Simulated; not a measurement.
# K4Ge2As4, a composed functional: a self-consistent calculation at fixed positions

Program: an electronic-structure code (development build), plane waves with its own PAW datasets. The cell is strained, with displaced atoms. It was generated, and needn't be a real material.

## Input

Lengths are in Å, energies in eV and positions fractional. Keys for the starting density, mixing and convergence are left out.

```yaml
crystal:
  lattice:
    - [0.028184, -0.104106, 6.597504]
    - [6.299276, -3.375729, 3.383227]
    - [6.523047, 3.852248, -3.326016]
  atoms:
    - { symbol: K, position: [0.328412, 0.036093, 0.681603] }
    - { symbol: K, position: [0.680177, 0.977465, 0.316314] }
    - { symbol: K, position: [0.1661, 0.679101, 0.021513] }
    - { symbol: K, position: [0.851444, 0.293989, 0.992825] }
    - { symbol: Ge, position: [0.251578, 0.488104, 0.504504] }
    - { symbol: Ge, position: [0.775955, 0.484594, 0.518423] }
    - { symbol: As, position: [0.309497, 0.752409, 0.419018] }
    - { symbol: As, position: [0.675229, 0.227753, 0.574544] }
    - { symbol: As, position: [0.154665, 0.456402, 0.758141] }
    - { symbol: As, position: [0.814532, 0.57259, 0.213885] }
kpoints:
  mp_grid: { grid: [2, 2, 2], shift: [0, 0, 0] }
magnetization:
  spin_polarized: false
scf:
  occupations: { method: gaussian, width: 0.0198 }
hamiltonian:
  pseudopotentials: { kind: paw }
  xc:
    exchange: pbe
    correlation: pbe
    exx: [{ coeff: 0.367, omega: 0.699 }, { coeff: 0.069 }]
basis:
  ecutwfc: 420
```

## Result

The hybrid ran on the mesh above. Its free energy and density were then corrected to a 4×3×3 mesh, by adding the change that a PBE run showed between the two meshes.

- Free energy: -34181.8066 eV per cell, -3418.1807 eV per atom (its zero depends on the PAW datasets)
- Valence electrons: 124
- k-points at the start of the run: 8
- Spin: not polarised

Electrons near each atom are the smooth valence density's integral over a sphere (radii in Å: K 1.40, Ge 1.40, As 1.40). The spheres may overlap, only waves up to 11 Å⁻¹ are summed, and the values aren't ionic charges.

| Atom | Electrons |
|---|---|
| K 1 | 7.85 |
| K 2 | 7.85 |
| K 3 | 7.84 |
| K 4 | 7.83 |
| Ge 5 | 13.29 |
| Ge 6 | 13.13 |
| As 7 | 14.24 |
| As 8 | 14.21 |
| As 9 | 14.19 |
| As 10 | 14.06 |

Long-wave Fourier components of the smooth valence density, as its integral over the cell times exp(-iG·r), in electrons:

| h k l | d, Å | Re | Im |
|---|---|---|---|
| 0 0 1 | 6.414 | -36.8 | 0.90 |
| 0 1 1 | 6.399 | 34.7 | 1.23 |
| 0 1 0 | 6.030 | -38.4 | -0.74 |
| 1 1 0 | 5.887 | 1.15 | 3.36 |
| 1 0 -1 | 5.837 | -1.26 | 0.65 |
| 1 1 -1 | 4.913 | 0.63 | -1.33 |
| 1 0 0 | 4.759 | 5.01 | 0.30 |
| 1 0 -2 | 3.979 | -19.8 | 0.91 |
| 1 1 1 | 3.926 | -18.5 | -5.76 |
| 1 2 0 | 3.819 | 15.1 | 0.15 |
| 0 1 2 | 3.781 | -27.8 | 1.65 |
| 1 -1 -1 | 3.720 | 17.9 | 2.54 |
| 1 2 1 | 3.599 | 5.98 | -2.23 |
| 1 -1 -2 | 3.565 | 3.26 | 0.91 |

This state isn't known to be the ground state.
